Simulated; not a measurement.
# ThBa2Cu2S5, PBE: a self-consistent calculation at fixed positions

Program: an electronic-structure code (development build), plane waves with its own PAW datasets. The cell is strained, with displaced atoms. It was generated, and needn't be a real material.

## Input

Lengths are in Å, energies in eV and positions fractional. Keys for the starting density, mixing and convergence are left out.

```yaml
crystal:
  lattice:
    - [0.100793, 4.175836, -0.168702]
    - [6.857478, -1.921865, 0.175451]
    - [-2.809123, 2.366845, -8.395042]
  atoms:
    - { symbol: Th, position: [0.995891, 0.997254, 0.992966] }
    - { symbol: Ba, position: [0.18956, 0.657702, 0.304521] }
    - { symbol: Ba, position: [0.835511, 0.341994, 0.693764] }
    - { symbol: Cu, position: [0.565088, 0.820992, 0.696512] }
    - { symbol: Cu, position: [0.414816, 0.202852, 0.308162] }
    - { symbol: S, position: [0.181058, 0.981559, 0.669518] }
    - { symbol: S, position: [0.826912, 0.010709, 0.325306] }
    - { symbol: S, position: [0.391897, 0.703931, 0.935146] }
    - { symbol: S, position: [0.64154, 0.284898, 0.072247] }
    - { symbol: S, position: [0.50404, 0.49537, 0.487766] }
kpoints:
  mp_grid: { grid: [5, 3, 2], shift: [0.0, 0.0, 0.5] }
magnetization:
  spin_polarized: false
scf:
  occupations: { method: fermi_dirac }
  lower_state_search: "off"
hamiltonian:
  pseudopotentials: { kind: paw }
  xc: pbe
basis:
  ecutwfc: 420
```

## Result

- Free energy: -42908.4537 eV per cell, -4290.8454 eV per atom (its zero depends on the PAW datasets)
- Energy extrapolated to zero smearing: -42908.4524 eV per cell
- Valence electrons: 100
- k-points at the start of the run: 15
- Spin: not polarised

Electrons near each atom are the smooth valence density's integral over a sphere (radii in Å: Th 1.40, Ba 1.40, Cu 1.40, S 1.32). The spheres may overlap, only waves up to 11 Å⁻¹ are summed, and the values aren't ionic charges.

| Atom | Electrons |
|---|---|
| Th 1 | 8.59 |
| Ba 2 | 7.37 |
| Ba 3 | 7.36 |
| Cu 4 | 18.57 |
| Cu 5 | 18.76 |
| S 6 | 5.41 |
| S 7 | 5.36 |
| S 8 | 5.40 |
| S 9 | 5.48 |
| S 10 | 5.55 |

Long-wave Fourier components of the smooth valence density, as the integral over the cell of the density times exp(-iG·r), in electrons:

| h k l | d, Å | Re | Im |
|---|---|---|---|
| 0 0 1 | 8.251 | -8.97 | -0.17 |
| 0 1 0 | 6.489 | 16.1 | -0.79 |
| 0 1 -1 | 6.237 | 29.4 | -1.95 |
| 0 1 1 | 4.421 | -20.6 | 3.67 |
| 0 1 -2 | 4.187 | -16.5 | 1.64 |
| 0 0 2 | 4.126 | -22.2 | 1.49 |
| 1 0 0 | 3.956 | -24.0 | -1.40 |
| 1 -1 1 | 3.939 | -25.5 | -3.09 |
| 1 0 1 | 3.910 | -2.42 | 1.47 |
| 1 -1 0 | 3.636 | 1.78 | 1.45 |
| 1 -1 2 | 3.479 | 18.6 | 3.65 |
| 0 2 -1 | 3.446 | 28.7 | -4.41 |
| 1 0 -1 | 3.302 | 23.3 | 1.67 |
| 0 2 0 | 3.245 | -16.8 | 3.54 |

This state isn't known to be the ground state.
